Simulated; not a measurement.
# Rh6B2Gd2, PBE: a self-consistent calculation at fixed positions

Program: an electronic-structure code (development build), plane waves with its own PAW datasets. The cell is strained, with displaced atoms. It was generated, and needn't be a real material.

## Input

Lengths are in Å, energies in eV and positions fractional. Keys for the starting density, mixing and convergence are left out.

```yaml
crystal:
  lattice:
    - [8.34602, 0.000632, 0.002281]
    - [0.000316, 4.174117, 0.000342]
    - [0.001141, 0.000342, 4.174331]
  atoms:
    - { symbol: Rh, position: [0.002705, 0.487634, 0.498492], spin: 1.0 }
    - { symbol: Rh, position: [0.496971, 0.524355, 0.480532], spin: -1.0 }
    - { symbol: Rh, position: [0.259749, 0.999129, 0.498341], spin: 1.0 }
    - { symbol: Rh, position: [0.756268, 0.988303, 0.516488], spin: -1.0 }
    - { symbol: Rh, position: [0.240261, 0.505879, 0.012375], spin: 1.0 }
    - { symbol: Rh, position: [0.750994, 0.50437, 0.988463], spin: -1.0 }
    - { symbol: B, position: [0.246144, 0.507086, 0.489604] }
    - { symbol: B, position: [0.73664, 0.513691, 0.496327] }
    - { symbol: Gd, position: [0.009885, 0.982266, 0.002247], spin: 7.0 }
    - { symbol: Gd, position: [0.489012, 0.994371, 0.977952], spin: -7.0 }
kpoints:
  mp_grid: { grid: [2, 4, 4], shift: [0.0, 0.5, 0.5] }
magnetization:
  spin_polarized: true
scf:
  occupations: { method: fermi_dirac }
  lower_state_search: "off"
hamiltonian:
  pseudopotentials: { kind: paw }
  xc: pbe
basis:
  ecutwfc: 420
```

## Result

- Free energy: -57400.6255 eV per cell, -5740.0625 eV per atom (its zero depends on the PAW datasets)
- Energy extrapolated to zero smearing: -57400.5118 eV per cell
- Valence electrons: 144
- k-points at the start of the run: 16
- Spin: collinear
- Total spin moment of the cell: about 0.0 μB

Electrons near each atom are the smooth valence density's integral over a sphere (radii in Å: Rh 1.40, B 1.15, Gd 1.40). The spheres may overlap, only waves up to 11 Å⁻¹ are summed, and the values aren't ionic charges. The spin moments are the program's own, from other spheres that don't overlap.

| Atom | Electrons | Spin moment, μB |
|---|---|---|
| Rh 1 | 16.48 | 0.00 |
| Rh 2 | 16.56 | 0.00 |
| Rh 3 | 16.56 | 0.00 |
| Rh 4 | 16.47 | 0.00 |
| Rh 5 | 16.58 | 0.00 |
| Rh 6 | 16.46 | 0.00 |
| B 7 | 3.53 | 0.00 |
| B 8 | 3.47 | 0.00 |
| Gd 9 | 15.91 | 6.91 |
| Gd 10 | 15.90 | -6.91 |

Long-wave Fourier components of the smooth valence density, as its integral over the cell times exp(-iG·r), in electrons:

| h k l | d, Å | Re | Im |
|---|---|---|---|
| 1 0 0 | 8.346 | 0.58 | -2.69 |
| 0 0 1 | 4.174 | -4.16 | 0.87 |
| 0 1 0 | 4.174 | -4.03 | 5.12 |
| 2 0 0 | 4.173 | -4.13 | 1.00 |
| 1 0 1 | 3.734 | -2.05 | -1.52 |
| 1 1 0 | 3.733 | -1.86 | -3.10 |
| 1 -1 0 | 3.733 | -0.50 | 0.71 |
| 1 0 -1 | 3.733 | 4.59 | -0.61 |
| 2 0 1 | 2.952 | 1.39 | -3.80 |
| 0 1 1 | 2.952 | 1.85 | 4.20 |
| 0 1 -1 | 2.951 | 1.66 | -3.44 |
| 2 1 0 | 2.951 | 1.94 | 4.30 |
| 2 -1 0 | 2.951 | 1.93 | 3.13 |
| 2 0 -1 | 2.950 | 2.12 | -1.94 |

This state isn't known to be the ground state.
